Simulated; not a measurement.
# Cu3N, r2SCAN: a self-consistent calculation at fixed positions

Program: an electronic-structure code (development build), plane waves with its own PAW datasets. The cell is a known structure type with other elements put in, then strained and with its atoms displaced. It was generated, and needn't be a real material.

## Input

Lengths are in Å, energies in eV and positions fractional. Keys for the starting density, mixing and convergence are left out.

```yaml
crystal:
  lattice:
    - [3.793174, 0.009155, 5.1e-05]
    - [0.009155, 3.828171, -0.011794]
    - [5.1e-05, -0.011794, 3.8349]
  atoms:
    - { symbol: Cu, position: [0.483564, 0.016074, 0.001173] }
    - { symbol: Cu, position: [0.973517, 0.503991, 0.014664] }
    - { symbol: Cu, position: [0.00878, 0.004389, 0.519057] }
    - { symbol: "N", position: [0.011851, 0.001823, 0.005266] }
kpoints:
  mp_grid: { grid: [5, 5, 5], shift: [0.5, 0.5, 0.0] }
magnetization:
  spin_polarized: false
scf:
  occupations: { method: fermi_dirac }
  lower_state_search: "off"
hamiltonian:
  pseudopotentials: { kind: paw }
  xc: r2scan
basis:
  ecutwfc: 500
```

## Result

- Free energy: -20277.4092 eV per cell, -5069.3523 eV per atom (its zero depends on the PAW datasets)
- Energy extrapolated to zero smearing: -20277.4070 eV per cell
- Valence electrons: 62
- k-points at the start of the run: 63
- Spin: not polarised

Electrons near each atom are the smooth valence density's integral over a sphere (radii in Å: Cu 1.40, N 1.02). The spheres may overlap, only waves up to 11 Å⁻¹ are summed, and the values aren't ionic charges.

| Atom | Electrons |
|---|---|
| Cu 1 | 19.15 |
| Cu 2 | 19.00 |
| Cu 3 | 19.01 |
| N 4 | 5.15 |

Long-wave Fourier components of the smooth valence density, as the integral over the cell of the density times exp(-iG·r), in electrons:

| h k l | d, Å | Re | Im |
|---|---|---|---|
| 0 0 1 | 3.835 | 19.9 | 0.20 |
| 0 1 0 | 3.828 | 19.8 | -1.69 |
| 1 0 0 | 3.793 | 19.6 | -0.19 |
| 0 1 -1 | 2.718 | -10.8 | -3.45 |
| 0 1 1 | 2.701 | -10.6 | 2.03 |
| 1 1 0 | 2.701 | -10.7 | -3.41 |
| 1 0 1 | 2.697 | -10.5 | 1.77 |
| 1 0 -1 | 2.697 | -11.1 | 0.98 |
| 1 -1 0 | 2.688 | -10.2 | -6.03 |
| 1 1 -1 | 2.213 | -34.1 | -3.56 |
| 1 -1 1 | 2.206 | -34.0 | -2.06 |
| 1 1 1 | 2.204 | -34.1 | 1.63 |
| 1 -1 -1 | 2.197 | -33.5 | -7.21 |
| 0 0 2 | 1.917 | 34.5 | -4.95 |

This state isn't known to be the ground state.
